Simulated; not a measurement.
# Rh4F8Mg2, r2SCAN: a self-consistent calculation at fixed positions

Program: an electronic-structure code (development build), plane waves with its own PAW datasets. The cell is a known structure type with other elements put in, at an estimated volume. It was generated, and needn't be a real material.

## Input

Lengths are in Å, energies in eV and positions fractional. Keys for the starting density, mixing and convergence are left out.

```yaml
crystal:
  lattice:
    - [0.0, 4.50803, 4.50803]
    - [4.50803, 0.0, 4.50803]
    - [4.50803, 4.50803, 0.0]
  atoms:
    - { symbol: Rh, position: [0.625, 0.625, 0.625] }
    - { symbol: Rh, position: [0.125, 0.625, 0.625] }
    - { symbol: Rh, position: [0.625, 0.625, 0.125] }
    - { symbol: Rh, position: [0.625, 0.125, 0.625] }
    - { symbol: F, position: [0.38, 0.38, 0.38] }
    - { symbol: F, position: [0.39, 0.87, 0.87] }
    - { symbol: F, position: [0.38, 0.38, 0.86] }
    - { symbol: F, position: [0.87, 0.39, 0.87] }
    - { symbol: F, position: [0.86, 0.38, 0.38] }
    - { symbol: F, position: [0.87, 0.87, 0.87] }
    - { symbol: F, position: [0.38, 0.86, 0.38] }
    - { symbol: F, position: [0.87, 0.87, 0.39] }
    - { symbol: Mg, position: [0.0, 0.0, 0.0] }
    - { symbol: Mg, position: [0.25, 0.25, 0.25] }
kpoints:
  mp_grid: { grid: [4, 4, 4], shift: [0.0, 0.0, 0.0] }
magnetization:
  spin_polarized: false
scf:
  occupations: { method: fermi_dirac }
  lower_state_search: "off"
hamiltonian:
  pseudopotentials: { kind: paw }
  xc: r2scan
basis:
  ecutwfc: 500
```

## Result

- Free energy: -35985.2010 eV per cell, -2570.3715 eV per atom (its zero depends on the PAW datasets)
- Energy extrapolated to zero smearing: -35984.8479 eV per cell
- Valence electrons: 144
- k-points at the start of the run: 8
- Spin: not polarised

Electrons near each atom are the smooth valence density's integral over a sphere (radii in Å: Rh 1.40, F 0.96, Mg 1.40). The spheres may overlap, only waves up to 11 Å⁻¹ are summed, and the values aren't ionic charges.

| Atom | Electrons |
|---|---|
| Rh 1 | 16.05 |
| Rh 2 | 16.05 |
| Rh 3 | 16.05 |
| Rh 4 | 16.05 |
| F 5 | 6.75 |
| F 6 | 6.75 |
| F 7 | 6.75 |
| F 8 | 6.75 |
| F 9 | 6.75 |
| F 10 | 6.75 |
| F 11 | 6.75 |
| F 12 | 6.75 |
| Mg 13 | 9.22 |
| Mg 14 | 9.22 |

Long-wave Fourier components of the smooth valence density, as its integral over the cell times exp(-iG·r), in electrons:

| h k l | d, Å | Re | Im |
|---|---|---|---|
| 0 0 1 | 5.205 | -13.6 | 13.6 |
| 0 1 0 | 5.205 | -13.6 | 13.6 |
| 1 0 0 | 5.205 | -13.6 | 13.6 |
| 1 1 1 | 5.205 | -13.6 | -13.6 |
| 1 2 1 | 3.188 | 14.5 | 0.00 |
| 2 1 1 | 3.188 | 14.5 | 0.00 |
| 0 1 -1 | 3.188 | 14.5 | 0.00 |
| 1 0 -1 | 3.188 | 14.5 | 0.00 |
| 1 1 2 | 3.188 | 14.5 | 0.00 |
| 1 -1 0 | 3.188 | 14.5 | 0.00 |
| 0 1 2 | 2.718 | 20.3 | 20.3 |
| 0 2 1 | 2.718 | 20.3 | 20.3 |
| 1 0 2 | 2.718 | 20.3 | 20.3 |
| 1 1 -1 | 2.718 | 20.3 | -20.3 |

This state isn't known to be the ground state.
